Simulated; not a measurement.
# O8Ge2Ru4, r2SCAN +U: a self-consistent calculation at fixed positions

Program: an electronic-structure code (development build), plane waves with its own PAW datasets. The cell is a known structure type with other elements put in, at an estimated volume. It was generated, and needn't be a real material.

## Input

Lengths are in Å, energies in eV and positions fractional. Keys for the starting density, mixing and convergence are left out.

```yaml
crystal:
  lattice:
    - [-2.962458, 4.753931, 0.0]
    - [2.962458, 0.0, 5.152784]
    - [2.962458, 4.753931, 0.0]
  atoms:
    - { symbol: O, position: [0.2911, 0.084, 0.1729] }
    - { symbol: O, position: [0.7929, 0.084, 0.2431] }
    - { symbol: O, position: [0.2431, 0.416, 0.7929] }
    - { symbol: O, position: [0.1729, 0.416, 0.2911] }
    - { symbol: O, position: [0.7089, 0.916, 0.8271] }
    - { symbol: O, position: [0.2071, 0.916, 0.7569] }
    - { symbol: O, position: [0.7569, 0.584, 0.2071] }
    - { symbol: O, position: [0.8271, 0.584, 0.7089] }
    - { symbol: Ge, position: [0.125, 0.25, 0.125] }
    - { symbol: Ge, position: [0.875, 0.75, 0.875] }
    - { symbol: Ru, position: [0.4472, 0.25, 0.4472] }
    - { symbol: Ru, position: [0.8028, 0.25, 0.8028] }
    - { symbol: Ru, position: [0.5528, 0.75, 0.5528] }
    - { symbol: Ru, position: [0.1972, 0.75, 0.1972] }
kpoints:
  mp_grid: { grid: [4, 4, 4], shift: [0.0, 0.5, 0.0] }
magnetization:
  spin_polarized: false
scf:
  occupations: { method: gaussian, width: 0.0199 }
  lower_state_search: "off"
hamiltonian:
  pseudopotentials: { kind: paw }
  xc: r2scan
  hubbard:
    projectors: all-electron-ortho-atomic
    sites: [{ species: Ru, l: d, u_eff: 3.24 }]
basis:
  ecutwfc: 500
```

## Result

- Free energy: -36685.5000 eV per cell, -2620.3929 eV per atom (its zero depends on the PAW datasets)
- Energy extrapolated to zero smearing: -36685.5000 eV per cell
- Valence electrons: 140
- k-points at the start of the run: 15
- Spin: not polarised

Electrons near each atom are the smooth valence density's integral over a sphere (radii in Å: O 0.95, Ge 1.40, Ru 1.40). The spheres may overlap, only waves up to 11 Å⁻¹ are summed, and the values aren't ionic charges.

| Atom | Electrons |
|---|---|
| O 1 | 6.09 |
| O 2 | 6.09 |
| O 3 | 6.09 |
| O 4 | 6.09 |
| O 5 | 6.09 |
| O 6 | 6.09 |
| O 7 | 6.09 |
| O 8 | 6.09 |
| Ge 9 | 18.03 |
| Ge 10 | 18.03 |
| Ru 11 | 15.47 |
| Ru 12 | 15.47 |
| Ru 13 | 15.47 |
| Ru 14 | 15.47 |

Eigenvalues of the Hubbard occupation matrices (for one spin):

- Ru 11 4d: 0.16 0.29 0.97 0.97 0.99
- Ru 12 4d: 0.16 0.29 0.97 0.97 0.99
- Ru 13 4d: 0.16 0.29 0.97 0.97 0.99
- Ru 14 4d: 0.16 0.29 0.97 0.97 0.99

Long-wave Fourier components of the smooth valence density, as its integral over the cell times exp(-iG·r), in electrons:

| h k l | d, Å | Re | Im |
|---|---|---|---|
| 0 0 1 | 4.519 | 6.23 | 0.00 |
| 0 1 1 | 4.519 | -6.23 | 0.00 |
| 1 0 0 | 4.519 | 6.23 | 0.00 |
| 1 -1 0 | 4.519 | 6.23 | 0.00 |
| 1 -1 1 | 3.494 | -1.81 | 0.00 |
| 1 1 1 | 3.494 | 1.81 | 0.00 |
| 0 1 -1 | 2.837 | 13.4 | 0.00 |
| 0 2 1 | 2.837 | -13.4 | 0.00 |
| 1 1 0 | 2.837 | -13.4 | 0.00 |
| 1 -2 0 | 2.837 | -13.4 | 0.00 |
| 1 0 2 | 2.697 | -39.5 | 0.00 |
| 1 1 2 | 2.697 | -39.5 | 0.00 |
| 2 0 1 | 2.697 | -39.5 | 0.00 |
| 2 -1 1 | 2.697 | 39.5 | 0.00 |

This state isn't known to be the ground state.
